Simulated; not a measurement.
# Sm3Pt3Au3, RPBE +U: a self-consistent calculation at fixed positions

Program: an electronic-structure code (development build), plane waves with its own PAW datasets. The cell is a known structure type with other elements put in, at an estimated volume. It was generated, and needn't be a real material.

## Input

Lengths are in Å, energies in eV and positions fractional. Keys for the starting density, mixing and convergence are left out.

```yaml
crystal:
  lattice:
    - [3.810366, 6.599744, 0.0]
    - [-3.810366, 6.599744, 0.0]
    - [0.0, 0.0, 4.198113]
  atoms:
    - { symbol: Sm, position: [0.4124, 0.5876, 0.0] }
    - { symbol: Sm, position: [0.5876, 0.0, 0.0] }
    - { symbol: Sm, position: [0.0, 0.4124, 0.0] }
    - { symbol: Pt, position: [0.0, 0.0, 0.0] }
    - { symbol: Au, position: [0.7571, 0.2429, 0.5] }
    - { symbol: Au, position: [0.2429, 0.0, 0.5] }
    - { symbol: Au, position: [0.0, 0.7571, 0.5] }
    - { symbol: Pt, position: [0.3333, 0.3334, 0.5] }
    - { symbol: Pt, position: [0.6667, 0.6666, 0.5] }
kpoints:
  mp_grid: { grid: [3, 3, 4], shift: [0.0, 0.0, 0.5] }
magnetization:
  spin_polarized: false
scf:
  occupations: { method: fermi_dirac, width: 0.0101 }
hamiltonian:
  pseudopotentials: { kind: paw }
  xc: rpbe
  hubbard:
    projectors: all-electron-ortho-atomic
    sites: [{ species: Pt, l: d, u_eff: 4.02 }]
basis:
  ecutwfc: 420
```

## Result

- Free energy: -101854.5084 eV per cell, -11317.1676 eV per atom (its zero depends on the PAW datasets)
- Energy extrapolated to zero smearing: -101854.5007 eV per cell
- Valence electrons: 159
- k-points at the start of the run: 8
- Spin: not polarised

Electrons near each atom are the smooth valence density's integral over a sphere (radii in Å: Sm 1.40, Pt 1.40, Au 1.40). The spheres may overlap, only waves up to 11 Å⁻¹ are summed, and the values aren't ionic charges.

| Atom | Electrons |
|---|---|
| Sm 1 | 13.57 |
| Sm 2 | 13.58 |
| Sm 3 | 13.57 |
| Pt 4 | 17.06 |
| Au 5 | 17.78 |
| Au 6 | 17.78 |
| Au 7 | 17.78 |
| Pt 8 | 17.02 |
| Pt 9 | 17.02 |

Eigenvalues of the Hubbard occupation matrices (for one spin):

- Pt 4 5d: 0.92 0.93 0.94 0.94 0.96
- Pt 8 5d: 0.91 0.93 0.93 0.93 0.94
- Pt 9 5d: 0.91 0.93 0.93 0.93 0.94

Long-wave Fourier components of the smooth valence density, as its integral over the cell times exp(-iG·r), in electrons:

| h k l | d, Å | Re | Im |
|---|---|---|---|
| 0 1 0 | 6.600 | 8.96 | 0.00 |
| 1 0 0 | 6.600 | 8.97 | 0.00 |
| 1 1 0 | 6.600 | 8.97 | 0.00 |
| 0 0 1 | 4.198 | -24.6 | 0.00 |
| 1 2 0 | 3.810 | 13.6 | -6.31 |
| 1 -1 0 | 3.810 | 13.6 | -6.31 |
| 2 1 0 | 3.810 | 13.6 | 6.31 |
| 0 1 1 | 3.542 | 3.65 | 0.00 |
| 0 1 -1 | 3.542 | 3.65 | 0.00 |
| 1 1 1 | 3.542 | 3.63 | 0.00 |
| 1 1 -1 | 3.542 | 3.63 | 0.00 |
| 1 0 1 | 3.542 | 3.63 | 0.00 |
| 1 0 -1 | 3.542 | 3.63 | 0.00 |
| 0 2 0 | 3.300 | 5.43 | 0.00 |

This state isn't known to be the ground state.
